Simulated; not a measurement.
# Pd3Tl3Y3, a composed functional: a self-consistent calculation at fixed positions

Program: an electronic-structure code (development build), plane waves with its own PAW datasets. The cell is a slab in vacuum. It was generated, and needn't be a real material.

## Input

Lengths are in Å, energies in eV and positions fractional. Keys for the starting density, mixing and convergence are left out.

```yaml
crystal:
  lattice:
    - [7.901952, 0.0, 0.0]
    - [0.047934, -3.826056, 0.0]
    - [0.0, 0.0, 22.19636275]
  atoms:
    - { symbol: Pd, position: [0.443434, 0.533891, 0.61380731] }
    - { symbol: Tl, position: [0.554986, 0.044121, 0.54215321] }
    - { symbol: Tl, position: [0.2013, 0.016246, 0.60934355] }
    - { symbol: Tl, position: [0.043433, 0.016755, 0.38294563] }
    - { symbol: Pd, position: [0.444453, 0.012357, 0.4102534] }
    - { symbol: Pd, position: [0.936164, 0.018095, 0.51776493] }
    - { symbol: "Y", position: [0.732806, 0.498813, 0.43594637] }
    - { symbol: "Y", position: [0.848461, 0.550125, 0.61705438] }
    - { symbol: "Y", position: [0.219325, 0.506909, 0.49190363] }
kpoints:
  mp_grid: { grid: [3, 5, 1], shift: [0.0, 0.0, 0.0] }
magnetization:
  spin_polarized: false
scf:
  occupations: { method: gaussian, width: 0.0122 }
  lower_state_search: "off"
hamiltonian:
  pseudopotentials: { kind: paw }
  xc: { exchange: r2scan, correlation: pbe }
efield:
  axis: 3
  dipole_correction: true
  amplitude: -0.065
basis:
  ecutwfc: 500
```

## Result

- Free energy: -66904.3959 eV per cell, -7433.8218 eV per atom (its zero depends on the PAW datasets)
- Energy extrapolated to zero smearing: -66904.3953 eV per cell
- Valence electrons: 126
- k-points at the start of the run: 8
- Spin: not polarised

Electrons near each atom are the smooth valence density's integral over a sphere (radii in Å: Pd 1.40, Tl 1.40, Y 1.40). The spheres may overlap, only waves up to 11 Å⁻¹ are summed, and the values aren't ionic charges.

| Atom | Electrons |
|---|---|
| Pd 1 | 17.36 |
| Tl 2 | 11.44 |
| Tl 3 | 11.41 |
| Tl 4 | 11.25 |
| Pd 5 | 17.15 |
| Pd 6 | 17.33 |
| Y 7 | 8.72 |
| Y 8 | 8.70 |
| Y 9 | 8.75 |

Long-wave Fourier components of the smooth valence density, as the integral over the cell of the density times exp(-iG·r), in electrons:

| h k l | d, Å | Re | Im |
|---|---|---|---|
| 0 0 1 | 22.196 | -107 | 9.51 |
| 0 0 2 | 11.098 | 59.5 | -13.2 |
| 1 0 0 | 7.901 | -6.04 | -7.67 |
| 1 0 1 | 7.444 | 6.51 | 0.39 |
| 1 0 -1 | 7.444 | 2.39 | 9.17 |
| 0 0 3 | 7.399 | -7.67 | 9.46 |
| 1 0 2 | 6.437 | -2.75 | 7.22 |
| 1 0 -2 | 6.437 | 3.23 | -2.78 |
| 0 0 4 | 5.549 | -26.1 | -1.81 |
| 1 0 3 | 5.401 | -5.25 | -10.2 |
| 1 0 -3 | 5.401 | -9.59 | -8.53 |
| 1 0 4 | 4.541 | 15.5 | 6.89 |
| 1 0 -4 | 4.541 | 15.1 | 18.3 |
| 0 0 5 | 4.439 | 32.1 | -4.00 |

This state isn't known to be the ground state.
